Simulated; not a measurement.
# Ge2BV4, a composed functional: a self-consistent calculation at fixed positions

Program: an electronic-structure code (development build), plane waves with its own PAW datasets. The cell is a known structure type with other elements put in, then strained and with its atoms displaced. It was generated, and needn't be a real material.

## Input

Lengths are in Å, energies in eV and positions fractional. Keys for the starting density, mixing and convergence are left out.

```yaml
crystal:
  lattice:
    - [4.562205, -0.024197, -0.000243]
    - [-2.302058, 3.952012, -0.023087]
    - [-2.288421, 1.288713, 6.227726]
  atoms:
    - { symbol: Ge, position: [0.407732, 0.609226, 0.227698] }
    - { symbol: Ge, position: [0.285893, 0.729693, 0.803035] }
    - { symbol: B, position: [0.110179, 0.868986, 0.367107] }
    - { symbol: V, position: [0.819007, 0.174045, 0.514819] }
    - { symbol: V, position: [0.728357, 0.321525, 0.111376] }
    - { symbol: V, position: [0.011849, 0.030298, 0.990417] }
    - { symbol: V, position: [0.533224, 0.479543, 0.61768] }
kpoints:
  mp_grid: { grid: [3, 3, 2], shift: [0, 0, 0] }
magnetization:
  spin_polarized: false
scf:
  occupations: { method: fermi_dirac }
hamiltonian:
  pseudopotentials: { kind: paw }
  xc: { exchange: pbe, correlation: pbe, exx: { coeff: 0.341 } }
basis:
  ecutwfc: 420
```

## Result

The hybrid ran on the mesh above. Its free energy and density were then corrected to a 5×5×3 mesh, by adding the change that a PBE run showed between the two meshes.

- Free energy: -20387.1241 eV per cell, -2912.4463 eV per atom (its zero depends on the PAW datasets)
- Valence electrons: 83
- k-points at the start of the run: 10
- Spin: not polarised

Electrons near each atom are the smooth valence density's integral over a sphere (radii in Å: Ge 1.40, B 1.15, V 1.40). The spheres may overlap, only waves up to 11 Å⁻¹ are summed, and the values aren't ionic charges.

| Atom | Electrons |
|---|---|
| Ge 1 | 13.01 |
| Ge 2 | 12.80 |
| B 3 | 2.24 |
| V 4 | 12.04 |
| V 5 | 12.12 |
| V 6 | 12.01 |
| V 7 | 12.02 |

Long-wave Fourier components of the smooth valence density, as its integral over the cell times exp(-iG·r), in electrons:

| h k l | d, Å | Re | Im |
|---|---|---|---|
| 0 0 1 | 6.235 | 4.51 | -0.36 |
| 1 -1 -1 | 3.876 | -3.70 | -2.81 |
| 0 1 0 | 3.864 | -8.48 | -1.40 |
| 1 0 0 | 3.841 | -7.22 | 1.94 |
| 1 -1 0 | 3.659 | -2.08 | 12.4 |
| 1 0 -1 | 3.631 | 1.24 | -8.13 |
| 0 1 1 | 3.615 | 0.19 | 7.81 |
| 0 0 2 | 3.118 | 1.73 | -12.8 |
| 0 1 -1 | 3.030 | 11.4 | 1.00 |
| 1 -1 -2 | 3.016 | 11.5 | 0.43 |
| 1 0 1 | 3.000 | 14.0 | -5.10 |
| 1 -1 1 | 2.729 | 2.73 | -5.44 |
| 1 0 -2 | 2.718 | 3.42 | 9.20 |
| 0 1 2 | 2.697 | 3.55 | -9.12 |

This state isn't known to be the ground state.
